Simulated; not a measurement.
# Pd, PBE with spin-orbit coupling: a self-consistent calculation at fixed positions

Program: an electronic-structure code (development build), plane waves with its own PAW datasets. The cell is a known structure type with other elements put in, then strained and with its atoms displaced. It was generated, and needn't be a real material.

## Input

Lengths are in Å, energies in eV and positions fractional. Keys for the starting density, mixing and convergence are left out.

```yaml
crystal:
  lattice:
    - [-0.00492, 1.964439, 1.947908]
    - [1.947709, -0.008597, 1.951585]
    - [1.940386, 1.960793, -0.001274]
  atoms:
    - { symbol: Pd, position: [0.013146, 0.983264, 0.996139] }
kpoints:
  mp_grid: { grid: [8, 8, 8], shift: [0.0, 0.5, 0.5] }
magnetization:
  noncollinear: true
  spin_orbit: true
scf:
  occupations: { method: fermi_dirac, width: 0.0671 }
hamiltonian:
  pseudopotentials: { kind: paw_fr }
  xc: pbe
basis:
  ecutwfc: 420
```

## Result

- Free energy: -6974.9381 eV per cell, -6974.9381 eV per atom (its zero depends on the PAW datasets)
- Energy extrapolated to zero smearing: -6974.9227 eV per cell
- Valence electrons: 18
- k-points at the start of the run: 256
- Spin: spinor wavefunctions, with every site's spin moment under 0.01 μB

Electrons near each atom are the smooth valence density's integral over a sphere (radii in Å: Pd 1.40). The spheres may overlap, only waves up to 11 Å⁻¹ are summed, and the values aren't ionic charges.

| Atom | Electrons |
|---|---|
| Pd 1 | 17.33 |

Long-wave Fourier components of the smooth valence density, as its integral over the cell times exp(-iG·r), in electrons:

| h k l | d, Å | Re | Im |
|---|---|---|---|
| 0 1 0 | 2.264 | 8.70 | 0.92 |
| 1 0 0 | 2.259 | 8.69 | -0.72 |
| 0 0 1 | 2.253 | 8.69 | 0.21 |
| 1 1 1 | 2.251 | 8.68 | 0.41 |
| 1 0 1 | 1.967 | 7.20 | -0.42 |
| 1 1 0 | 1.950 | 7.12 | 0.16 |
| 0 1 1 | 1.946 | 7.03 | 0.92 |
| 1 -1 0 | 1.388 | 3.36 | -0.64 |
| 0 1 -1 | 1.387 | 3.40 | 0.28 |
| 2 1 1 | 1.383 | 3.39 | -0.12 |
| 1 1 2 | 1.379 | 3.36 | 0.24 |
| 1 2 1 | 1.379 | 3.32 | 0.51 |
| 1 0 -1 | 1.377 | 3.33 | -0.36 |
| 1 -1 1 | 1.187 | 1.93 | -0.32 |

This state isn't known to be the ground state.
